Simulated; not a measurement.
# Cd4Au4Eu4, a composed functional +U: a self-consistent calculation at fixed positions

Program: an electronic-structure code (development build), plane waves with its own PAW datasets. The cell is strained, with displaced atoms. It was generated, and needn't be a real material.

## Input

Lengths are in Å, energies in eV and positions fractional. Keys for the starting density, mixing and convergence are left out.

```yaml
crystal:
  lattice:
    - [7.545333, -0.000698, 0.032836]
    - [-0.000416, 4.482202, 0.03592]
    - [0.038201, 0.07004, 8.840031]
  atoms:
    - { symbol: Cd, position: [0.140567, 0.228433, 0.060959] }
    - { symbol: Cd, position: [0.363798, 0.729412, 0.55475] }
    - { symbol: Cd, position: [0.638483, 0.200972, 0.410845] }
    - { symbol: Cd, position: [0.866006, 0.736816, 0.912155] }
    - { symbol: Au, position: [0.280697, 0.290139, 0.363793] }
    - { symbol: Au, position: [0.237423, 0.748069, 0.893224] }
    - { symbol: Au, position: [0.768608, 0.243723, 0.145277] }
    - { symbol: Au, position: [0.759498, 0.739503, 0.62157] }
    - { symbol: Eu, position: [0.085822, 0.223485, 0.688296] }
    - { symbol: Eu, position: [0.441358, 0.716058, 0.163796] }
    - { symbol: Eu, position: [0.533328, 0.222904, 0.805216] }
    - { symbol: Eu, position: [0.965744, 0.727107, 0.312817] }
kpoints:
  mp_grid: { grid: [3, 4, 2], shift: [0.5, 0.5, 0.0] }
magnetization:
  spin_polarized: false
scf:
  occupations: { method: fermi_dirac }
hamiltonian:
  pseudopotentials: { kind: paw }
  xc: { exchange: b88, correlation: lda }
  hubbard:
    projectors: all-electron-ortho-atomic
    sites: [{ species: Eu, l: f, u_eff: 2.54 }]
basis:
  ecutwfc: 420
```

## Result

- Free energy: -121894.3454 eV per cell, -10157.8621 eV per atom (its zero depends on the PAW datasets)
- Energy extrapolated to zero smearing: -121894.0373 eV per cell
- Valence electrons: 224
- k-points at the start of the run: 12
- Spin: not polarised

Electrons near each atom are the smooth valence density's integral over a sphere (radii in Å: Cd 1.40, Au 1.40, Eu 1.40). The spheres may overlap, only waves up to 11 Å⁻¹ are summed, and the values aren't ionic charges.

| Atom | Electrons |
|---|---|
| Cd 1 | 18.90 |
| Cd 2 | 18.86 |
| Cd 3 | 18.91 |
| Cd 4 | 18.83 |
| Au 5 | 17.99 |
| Au 6 | 18.02 |
| Au 7 | 17.96 |
| Au 8 | 17.90 |
| Eu 9 | 14.75 |
| Eu 10 | 14.78 |
| Eu 11 | 14.72 |
| Eu 12 | 14.73 |

Eigenvalues of the Hubbard occupation matrices (for one spin):

- Eu 9 4f: 0.01 0.01 0.01 0.29 0.99 1.00 1.00
- Eu 10 4f: 0.01 0.01 0.01 0.27 1.00 1.00 1.00
- Eu 11 4f: 0.00 0.01 0.01 0.30 1.00 1.00 1.00
- Eu 12 4f: 0.01 0.01 0.01 0.29 1.00 1.00 1.00

Long-wave Fourier components of the smooth valence density, as its integral over the cell times exp(-iG·r), in electrons:

| h k l | d, Å | Re | Im |
|---|---|---|---|
| 0 0 1 | 8.839 | 1.58 | -3.65 |
| 1 0 0 | 7.545 | -0.03 | -6.98 |
| 1 0 1 | 5.763 | 25.0 | -1.26 |
| 1 0 -1 | 5.714 | 21.8 | -7.82 |
| 0 1 0 | 4.482 | -0.91 | 1.17 |
| 0 0 2 | 4.420 | 3.79 | 4.60 |
| 0 1 1 | 4.023 | -24.3 | 4.32 |
| 0 1 -1 | 3.972 | 26.8 | -4.22 |
| 1 -1 0 | 3.854 | 1.56 | 0.86 |
| 1 1 0 | 3.853 | -1.97 | 10.6 |
| 1 0 2 | 3.828 | 5.47 | -9.61 |
| 1 0 -2 | 3.799 | -8.44 | -8.01 |
| 2 0 0 | 3.773 | -28.8 | 5.99 |
| 1 1 1 | 3.555 | 8.78 | -19.8 |

This state isn't known to be the ground state.
